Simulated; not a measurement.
# RuF6Rb2Na, a composed functional: a self-consistent calculation at fixed positions

Program: an electronic-structure code (development build), plane waves with its own PAW datasets. The cell is a known structure type with other elements put in, at an estimated volume. It was generated, and needn't be a real material.

## Input

Lengths are in Å, energies in eV and positions fractional. Keys for the starting density, mixing and convergence are left out.

```yaml
crystal:
  lattice:
    - [0.0, 4.22495, 4.22495]
    - [4.22495, 0.0, 4.22495]
    - [4.22495, 4.22495, 0.0]
  atoms:
    - { symbol: Ru, position: [0.0, 0.0, 0.0] }
    - { symbol: F, position: [0.7716, 0.2284, 0.2284] }
    - { symbol: F, position: [0.2284, 0.7716, 0.2284] }
    - { symbol: F, position: [0.2284, 0.7716, 0.7716] }
    - { symbol: F, position: [0.7716, 0.2284, 0.7716] }
    - { symbol: F, position: [0.2284, 0.2284, 0.7716] }
    - { symbol: F, position: [0.7716, 0.7716, 0.2284] }
    - { symbol: Rb, position: [0.25, 0.25, 0.25] }
    - { symbol: Rb, position: [0.75, 0.75, 0.75] }
    - { symbol: Na, position: [0.5, 0.5, 0.5] }
kpoints:
  mp_grid: { grid: [2, 2, 2], shift: [0, 0, 0] }
magnetization:
  spin_polarized: false
scf:
  occupations: { method: gaussian, width: 0.0662 }
hamiltonian:
  pseudopotentials: { kind: paw }
  xc: { preset: r2scan0, exx: 0.143 }
basis:
  ecutwfc: 500
```

## Result

The hybrid ran on the mesh above. Its free energy and density were then corrected to a 4×4×4 mesh, by adding the change that an r2SCAN run showed between the two meshes.

- Free energy: -18799.1734 eV per cell, -1879.9173 eV per atom (its zero depends on the PAW datasets)
- Valence electrons: 85
- k-points at the start of the run: 3
- Spin: not polarised

Electrons near each atom are the smooth valence density's integral over a sphere (radii in Å: Ru 1.40, F 0.96, Rb 1.40, Na 1.40). The spheres may overlap, only waves up to 11 Å⁻¹ are summed, and the values aren't ionic charges.

| Atom | Electrons |
|---|---|
| Ru 1 | 15.95 |
| F 2 | 6.79 |
| F 3 | 6.79 |
| F 4 | 6.79 |
| F 5 | 6.79 |
| F 6 | 6.79 |
| F 7 | 6.79 |
| Rb 8 | 7.46 |
| Rb 9 | 7.46 |
| Na 10 | 8.38 |

Long-wave Fourier components of the smooth valence density, as its integral over the cell times exp(-iG·r), in electrons:

| h k l | d, Å | Re | Im |
|---|---|---|---|
| 0 0 1 | 4.879 | 10.3 | 0.00 |
| 0 1 0 | 4.879 | 10.3 | 0.00 |
| 1 0 0 | 4.879 | 10.3 | 0.00 |
| 1 1 1 | 4.879 | 10.3 | 0.00 |
| 0 1 1 | 4.225 | 20.8 | 0.00 |
| 1 0 1 | 4.225 | 20.8 | 0.00 |
| 1 1 0 | 4.225 | 20.8 | 0.00 |
| 1 2 1 | 2.987 | 14.2 | 0.00 |
| 2 1 1 | 2.987 | 14.2 | 0.00 |
| 0 1 -1 | 2.987 | 14.2 | 0.00 |
| 1 0 -1 | 2.987 | 14.2 | 0.00 |
| 1 1 2 | 2.987 | 14.2 | 0.00 |
| 1 -1 0 | 2.987 | 14.2 | 0.00 |
| 1 1 -1 | 2.548 | 0.66 | 0.00 |

This state isn't known to be the ground state.
